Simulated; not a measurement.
# Tl4S8Nb2Li2, a composed functional: a self-consistent calculation at fixed positions

Program: an electronic-structure code (development build), plane waves with its own PAW datasets. The cell is a known structure type with other elements put in, at an estimated volume. It was generated, and needn't be a real material.

## Input

Lengths are in Å, energies in eV and positions fractional. Keys for the starting density, mixing and convergence are left out.

```yaml
crystal:
  lattice:
    - [6.490538, 0.0, 0.0]
    - [-0.15185476, 6.80142512, 0.0]
    - [-0.35774654, -1.06866959, 9.08737334]
  atoms:
    - { symbol: Tl, position: [0.12754, 0.19975, 0.65698] }
    - { symbol: Tl, position: [0.87246, 0.80025, 0.34302] }
    - { symbol: S, position: [0.3962, 0.55635, 0.32244] }
    - { symbol: S, position: [0.6038, 0.44365, 0.67756] }
    - { symbol: Nb, position: [0.21664, 0.29151, 0.24869] }
    - { symbol: Nb, position: [0.78336, 0.70849, 0.75131] }
    - { symbol: S, position: [0.19719, 0.25163, 0.01567] }
    - { symbol: S, position: [0.80281, 0.74837, 0.98433] }
    - { symbol: S, position: [0.08518, 0.69982, 0.66776] }
    - { symbol: S, position: [0.91482, 0.30018, 0.33224] }
    - { symbol: Li, position: [0.5985, 0.3198, 0.431] }
    - { symbol: Li, position: [0.4015, 0.6802, 0.569] }
    - { symbol: S, position: [0.37922, 0.05706, 0.33012] }
    - { symbol: S, position: [0.62078, 0.94294, 0.66988] }
    - { symbol: Tl, position: [0.3032, 0.75398, 0.00533] }
    - { symbol: Tl, position: [0.6968, 0.24602, 0.99467] }
kpoints:
  mp_grid: { grid: [3, 3, 2], shift: [0.5, 0.0, 0.5] }
magnetization:
  spin_polarized: false
scf:
  occupations: { method: methfessel_paxton, width: 0.0888 }
  lower_state_search: "off"
hamiltonian:
  pseudopotentials: { kind: paw }
  xc: { exchange: rpbe, correlation: pbe }
basis:
  ecutwfc: 420
```

## Result

- Free energy: -62620.8715 eV per cell, -3913.8045 eV per atom (its zero depends on the PAW datasets)
- Energy extrapolated to zero smearing: -62620.8715 eV per cell
- Valence electrons: 132
- k-points at the start of the run: 9
- Spin: not polarised

Electrons near each atom are the smooth valence density's integral over a sphere (radii in Å: Tl 1.40, S 1.32, Nb 1.40, Li 1.40). The spheres may overlap, only waves up to 11 Å⁻¹ are summed, and the values aren't ionic charges.

| Atom | Electrons |
|---|---|
| Tl 1 | 11.11 |
| Tl 2 | 11.11 |
| S 3 | 5.58 |
| S 4 | 5.58 |
| Nb 5 | 12.36 |
| Nb 6 | 12.36 |
| S 7 | 5.54 |
| S 8 | 5.54 |
| S 9 | 5.57 |
| S 10 | 5.57 |
| Li 11 | 3.18 |
| Li 12 | 3.18 |
| S 13 | 5.56 |
| S 14 | 5.56 |
| Tl 15 | 11.12 |
| Tl 16 | 11.12 |

Long-wave Fourier components of the smooth valence density, as its integral over the cell times exp(-iG·r), in electrons:

| h k l | d, Å | Re | Im |
|---|---|---|---|
| 0 0 1 | 9.087 | 1.21 | 0.00 |
| 0 1 0 | 6.755 | -3.83 | 0.00 |
| 1 0 0 | 6.483 | 5.07 | 0.00 |
| 0 1 -1 | 5.752 | 13.7 | 0.00 |
| 1 0 -1 | 5.386 | 9.47 | 0.00 |
| 1 0 1 | 5.176 | -19.9 | 0.00 |
| 0 1 1 | 5.141 | -13.4 | 0.00 |
| 1 -1 0 | 4.742 | 18.0 | 0.00 |
| 1 1 0 | 4.615 | -12.1 | 0.00 |
| 0 0 2 | 4.544 | -10.3 | 0.00 |
| 1 1 -1 | 4.310 | 2.55 | 0.00 |
| 1 -1 1 | 4.295 | -10.6 | 0.00 |
| 1 -1 -1 | 4.118 | -19.5 | 0.00 |
| 0 1 -2 | 3.992 | 9.85 | 0.00 |

This state isn't known to be the ground state.
